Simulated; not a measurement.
# Yb2N4H8TeZn, a composed functional: a self-consistent calculation at fixed positions

Program: an electronic-structure code (development build), plane waves with its own PAW datasets. The cell is a stack of two films. It was generated, and needn't be a real material.

## Input

Lengths are in Å, energies in eV and positions fractional. Keys for the starting density, mixing and convergence are left out.

```yaml
crystal:
  lattice:
    - [4.755997, 0.107024, -0.136797]
    - [-0.107024, -4.735583, -0.152666]
    - [-0.262314, 0.292743, 9.056361]
  atoms:
    - { symbol: Yb, position: [0.624637, 0.87873, 0.171648] }
    - { symbol: Yb, position: [0.135633, 0.864329, 0.516079] }
    - { symbol: "N", position: [0.124633, 0.389737, 0.51092] }
    - { symbol: "N", position: [0.115395, 0.883555, 0.181883] }
    - { symbol: "N", position: [0.635252, 0.38878, 0.164342] }
    - { symbol: "N", position: [0.62989, 0.877839, 0.51799] }
    - { symbol: H, position: [0.264368, 0.387602, 0.423279] }
    - { symbol: H, position: [0.150483, 0.029327, 0.099441] }
    - { symbol: H, position: [0.970377, 0.367694, 0.427081] }
    - { symbol: H, position: [0.141601, 0.72488, 0.07385] }
    - { symbol: H, position: [0.795766, 0.368801, 0.25049] }
    - { symbol: H, position: [0.625559, 0.743558, 0.593097] }
    - { symbol: H, position: [0.462813, 0.385782, 0.255345] }
    - { symbol: H, position: [0.622867, 0.013026, 0.600406] }
    - { symbol: Te, position: [0.995145, 0.916176, 0.825393] }
    - { symbol: Zn, position: [0.507542, 0.436645, 0.849868] }
kpoints:
  mp_grid: { grid: [4, 4, 2], shift: [0.5, 0.0, 0.0] }
magnetization:
  spin_polarized: false
scf:
  occupations: { method: fermi_dirac }
  lower_state_search: "off"
hamiltonian:
  pseudopotentials: { kind: paw }
  xc: { exchange: { rpbe: 0.72, slater: 0.28 }, correlation: pbe }
basis:
  ecutwfc: 420
```

## Result

- Free energy: -39301.7322 eV per cell, -2456.3583 eV per atom (its zero depends on the PAW datasets)
- Energy extrapolated to zero smearing: -39301.5511 eV per cell
- Valence electrons: 104
- k-points at the start of the run: 16
- Spin: not polarised

Electrons near each atom are the smooth valence density's integral over a sphere (radii in Å: Yb 1.40, N 1.02, H 0.66, Te 1.40, Zn 1.40). The spheres may overlap, only waves up to 11 Å⁻¹ are summed, and the values aren't ionic charges.

| Atom | Electrons |
|---|---|
| Yb 1 | 22.09 |
| Yb 2 | 22.15 |
| N 3 | 5.23 |
| N 4 | 5.07 |
| N 5 | 5.05 |
| N 6 | 5.42 |
| H 7 | 0.91 |
| H 8 | 0.90 |
| H 9 | 0.98 |
| H 10 | 0.70 |
| H 11 | 0.89 |
| H 12 | 1.10 |
| H 13 | 0.73 |
| H 14 | 1.11 |
| Te 15 | 14.06 |
| Zn 16 | 10.78 |

Long-wave Fourier components of the smooth valence density, as its integral over the cell times exp(-iG·r), in electrons:

| h k l | d, Å | Re | Im |
|---|---|---|---|
| 0 0 1 | 9.030 | -5.11 | -5.35 |
| 1 0 0 | 4.746 | 2.11 | 0.15 |
| 0 1 0 | 4.724 | 28.2 | 30.9 |
| 0 0 2 | 4.515 | 2.39 | -11.1 |
| 1 0 -1 | 4.309 | -30.6 | 5.71 |
| 0 1 -1 | 4.305 | -12.5 | 0.28 |
| 1 0 1 | 4.101 | -6.65 | 34.7 |
| 0 1 1 | 4.076 | 0.63 | -14.7 |
| 1 -1 0 | 3.431 | 14.5 | -8.31 |
| 0 1 -2 | 3.378 | -11.8 | 19.9 |
| 1 0 -2 | 3.374 | 6.90 | -29.3 |
| 1 1 0 | 3.271 | 16.5 | 8.54 |
| 1 -1 1 | 3.213 | 26.8 | 21.5 |
| 1 -1 -1 | 3.202 | -4.66 | -6.02 |

This state isn't known to be the ground state.
